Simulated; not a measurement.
# Lu2K2S4, PBEsol: a self-consistent calculation at fixed positions

Program: an electronic-structure code (development build), plane waves with its own PAW datasets. The cell is strained, with displaced atoms. It was generated, and needn't be a real material.

## Input

Lengths are in Å, energies in eV and positions fractional. Keys for the starting density, mixing and convergence are left out.

```yaml
crystal:
  lattice:
    - [5.915757, 3.443683, -0.059502]
    - [-1.931991, 3.374525, -0.052115]
    - [-1.958773, 0.998284, 7.371964]
  atoms:
    - { symbol: Lu, position: [0.239669, 0.261892, 0.51891] }
    - { symbol: Lu, position: [0.772482, 0.726403, 0.505372] }
    - { symbol: K, position: [0.970847, 0.043452, 0.953813] }
    - { symbol: K, position: [0.510136, 0.504636, 0.012969] }
    - { symbol: S, position: [0.158071, 0.670232, 0.721202] }
    - { symbol: S, position: [0.641162, 0.147941, 0.715344] }
    - { symbol: S, position: [0.411927, 0.807475, 0.299596] }
    - { symbol: S, position: [0.873597, 0.346747, 0.332001] }
kpoints:
  mp_grid: { grid: [3, 5, 3], shift: [0.5, 0.0, 0.5] }
magnetization:
  spin_polarized: false
scf:
  occupations: { method: gaussian, width: 0.0233 }
  lower_state_search: "off"
hamiltonian:
  pseudopotentials: { kind: paw }
  xc: pbesol
basis:
  ecutwfc: 420
```

## Result

- Free energy: -35808.3666 eV per cell, -4476.0458 eV per atom (its zero depends on the PAW datasets)
- Energy extrapolated to zero smearing: -35808.3666 eV per cell
- Valence electrons: 92
- k-points at the start of the run: 23
- Spin: not polarised

Electrons near each atom are the smooth valence density's integral over a sphere (radii in Å: Lu 1.40, K 1.40, S 1.32). The spheres may overlap, only waves up to 11 Å⁻¹ are summed, and the values aren't ionic charges.

| Atom | Electrons |
|---|---|
| Lu 1 | 22.85 |
| Lu 2 | 23.01 |
| K 3 | 7.93 |
| K 4 | 7.89 |
| S 5 | 5.45 |
| S 6 | 5.39 |
| S 7 | 5.32 |
| S 8 | 5.52 |

Long-wave Fourier components of the smooth valence density, as its integral over the cell times exp(-iG·r), in electrons:

| h k l | d, Å | Re | Im |
|---|---|---|---|
| 0 0 1 | 7.385 | -36.9 | 5.86 |
| 1 0 0 | 6.747 | 3.20 | 2.40 |
| 1 0 -1 | 5.462 | -7.39 | -2.79 |
| 1 0 1 | 4.608 | -2.66 | 3.90 |
| 0 1 0 | 3.784 | -4.87 | -0.89 |
| 0 1 1 | 3.735 | 6.81 | 2.01 |
| 0 0 2 | 3.693 | 36.8 | -1.06 |
| 1 0 -2 | 3.498 | 8.84 | -2.06 |
| 2 0 0 | 3.373 | -25.4 | 3.98 |
| 1 1 0 | 3.367 | -21.8 | -1.33 |
| 1 -1 -1 | 3.325 | -23.2 | 1.46 |
| 2 0 -1 | 3.285 | 34.7 | 2.08 |
| 1 -1 0 | 3.237 | 33.7 | 1.58 |
| 1 1 1 | 3.214 | 34.4 | -0.25 |

This state isn't known to be the ground state.
